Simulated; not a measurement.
# F2Si4, PBE: a self-consistent calculation at fixed positions

Program: an electronic-structure code (development build), plane waves with its own PAW datasets. The cell is a known structure type with other elements put in, at an estimated volume. It was generated, and needn't be a real material.

## Input

Lengths are in Å, energies in eV and positions fractional. Keys for the starting density, mixing and convergence are left out.

```yaml
crystal:
  lattice:
    - [0.0, 3.510113, 0.0]
    - [3.510113, 0.0, 0.0]
    - [1.755056, 1.755056, -6.076047]
  atoms:
    - { symbol: F, position: [0.0, 0.0, 0.0] }
    - { symbol: F, position: [0.75, 0.25, 0.5] }
    - { symbol: Si, position: [0.417, 0.417, 0.166] }
    - { symbol: Si, position: [0.167, 0.667, 0.666] }
    - { symbol: Si, position: [0.333, 0.833, 0.334] }
    - { symbol: Si, position: [0.583, 0.583, 0.834] }
kpoints:
  mp_grid: { grid: [5, 5, 3], shift: [0.0, 0.0, 0.0] }
magnetization:
  spin_polarized: false
scf:
  occupations: { method: methfessel_paxton, width: 0.092 }
  lower_state_search: "off"
hamiltonian:
  pseudopotentials: { kind: paw }
  xc: pbe
basis:
  ecutwfc: 420
```

## Result

- Free energy: -4151.6939 eV per cell, -691.9490 eV per atom (its zero depends on the PAW datasets)
- Energy extrapolated to zero smearing: -4151.6938 eV per cell
- Valence electrons: 30
- k-points at the start of the run: 24
- Spin: not polarised

Electrons near each atom are the smooth valence density's integral over a sphere (radii in Å: F 0.96, Si 1.40). The spheres may overlap, only waves up to 11 Å⁻¹ are summed, and the values aren't ionic charges.

| Atom | Electrons |
|---|---|
| F 1 | 6.63 |
| F 2 | 6.63 |
| Si 3 | 4.19 |
| Si 4 | 4.19 |
| Si 5 | 4.19 |
| Si 6 | 4.19 |

Long-wave Fourier components of the smooth valence density, as its integral over the cell times exp(-iG·r), in electrons:

| h k l | d, Å | Re | Im |
|---|---|---|---|
| 0 1 0 | 3.372 | 3.11 | -3.11 |
| 1 0 0 | 3.372 | 3.11 | 3.11 |
| 0 1 1 | 3.372 | 3.11 | 3.11 |
| 1 0 1 | 3.372 | 3.11 | -3.11 |
| 0 0 2 | 3.038 | 8.67 | 0.00 |
| 0 1 2 | 2.653 | 5.23 | -5.23 |
| 0 1 -1 | 2.653 | 5.22 | 5.22 |
| 1 0 2 | 2.653 | 5.23 | 5.23 |
| 1 0 -1 | 2.653 | 5.22 | -5.22 |
| 1 -1 1 | 2.298 | 10.1 | 0.00 |
| 1 -1 -1 | 2.298 | 10.1 | 0.00 |
| 1 1 0 | 2.298 | 10.1 | 0.00 |
| 1 1 2 | 2.298 | 10.1 | 0.00 |
| 0 1 3 | 1.998 | 3.98 | 3.98 |

This state isn't known to be the ground state.
